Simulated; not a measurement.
# S6O2N4, a composed functional: a self-consistent calculation at fixed positions

Program: an electronic-structure code (development build), plane waves with its own PAW datasets. The cell is a crystal's, with a point defect. It was generated, and needn't be a real material.

## Input

Lengths are in Å, energies in eV and positions fractional. Keys for the starting density, mixing and convergence are left out.

```yaml
crystal:
  lattice:
    - [3.869061, 4.690261, 0.000219]
    - [3.870938, -4.69181, -0.000158]
    - [3.131382, -0.000886, -6.445045]
  atoms:
    - { symbol: S, position: [0.451594, 0.284174, 0.792275] }
    - { symbol: S, position: [0.283595, 0.456837, 0.293653] }
    - { symbol: O, position: [0.207869, 0.189655, 0.964265] }
    - { symbol: "N", position: [0.181065, 0.201679, 0.485716] }
    - { symbol: S, position: [0.493252, 0.003017, 0.624278] }
    - { symbol: S, position: [0.937044, 0.448741, 0.166593] }
    - { symbol: "N", position: [0.592461, 0.857223, 0.773993] }
    - { symbol: "N", position: [0.867472, 0.641577, 0.263955] }
    - { symbol: S, position: [0.738135, 0.978539, 0.890527] }
    - { symbol: S, position: [0.988144, 0.711682, 0.400348] }
    - { symbol: "N", position: [0.688707, 0.25412, 0.851114] }
    - { symbol: O, position: [0.253437, 0.661168, 0.383829] }
kpoints:
  mp_grid: { grid: [3, 3, 3], shift: [0.5, 0.5, 0.0] }
magnetization:
  spin_polarized: false
scf:
  occupations: { method: fermi_dirac, width: 0.0594 }
  lower_state_search: "off"
hamiltonian:
  pseudopotentials: { kind: paw }
  xc: { exchange: r2scan, correlation: pbesol }
basis:
  ecutwfc: 500
```

## Result

- Free energy: -8122.5039 eV per cell, -676.8753 eV per atom (its zero depends on the PAW datasets)
- Energy extrapolated to zero smearing: -8122.5037 eV per cell
- Valence electrons: 68
- k-points at the start of the run: 14
- Spin: not polarised

Electrons near each atom are the smooth valence density's integral over a sphere (radii in Å: S 1.32, O 0.95, N 1.02). The spheres may overlap, only waves up to 11 Å⁻¹ are summed, and the values aren't ionic charges.

| Atom | Electrons |
|---|---|
| S 1 | 6.73 |
| S 2 | 6.54 |
| O 3 | 5.81 |
| N 4 | 4.80 |
| S 5 | 5.97 |
| S 6 | 5.76 |
| N 7 | 5.37 |
| N 8 | 5.43 |
| S 9 | 6.09 |
| S 10 | 6.55 |
| N 11 | 5.11 |
| O 12 | 5.94 |

Long-wave Fourier components of the smooth valence density, as its integral over the cell times exp(-iG·r), in electrons:

| h k l | d, Å | Re | Im |
|---|---|---|---|
| 0 0 1 | 6.445 | -1.50 | 0.35 |
| 0 1 0 | 5.592 | -1.30 | -4.76 |
| 1 0 0 | 5.590 | -0.61 | -4.42 |
| 0 1 1 | 5.229 | 14.2 | 9.79 |
| 1 0 1 | 5.227 | -10.6 | -9.72 |
| 1 -1 0 | 4.691 | -3.05 | 0.70 |
| 1 1 1 | 3.845 | -0.44 | -2.93 |
| 1 -1 -1 | 3.793 | 5.86 | -0.09 |
| 1 -1 1 | 3.793 | 0.08 | 1.41 |
| 0 1 -1 | 3.638 | -6.54 | -25.2 |
| 1 0 -1 | 3.638 | 6.06 | 23.9 |
| 1 1 0 | 3.481 | -13.6 | 6.79 |
| 0 1 2 | 3.346 | 5.80 | -8.09 |
| 1 0 2 | 3.345 | 8.51 | -9.72 |

This state isn't known to be the ground state.
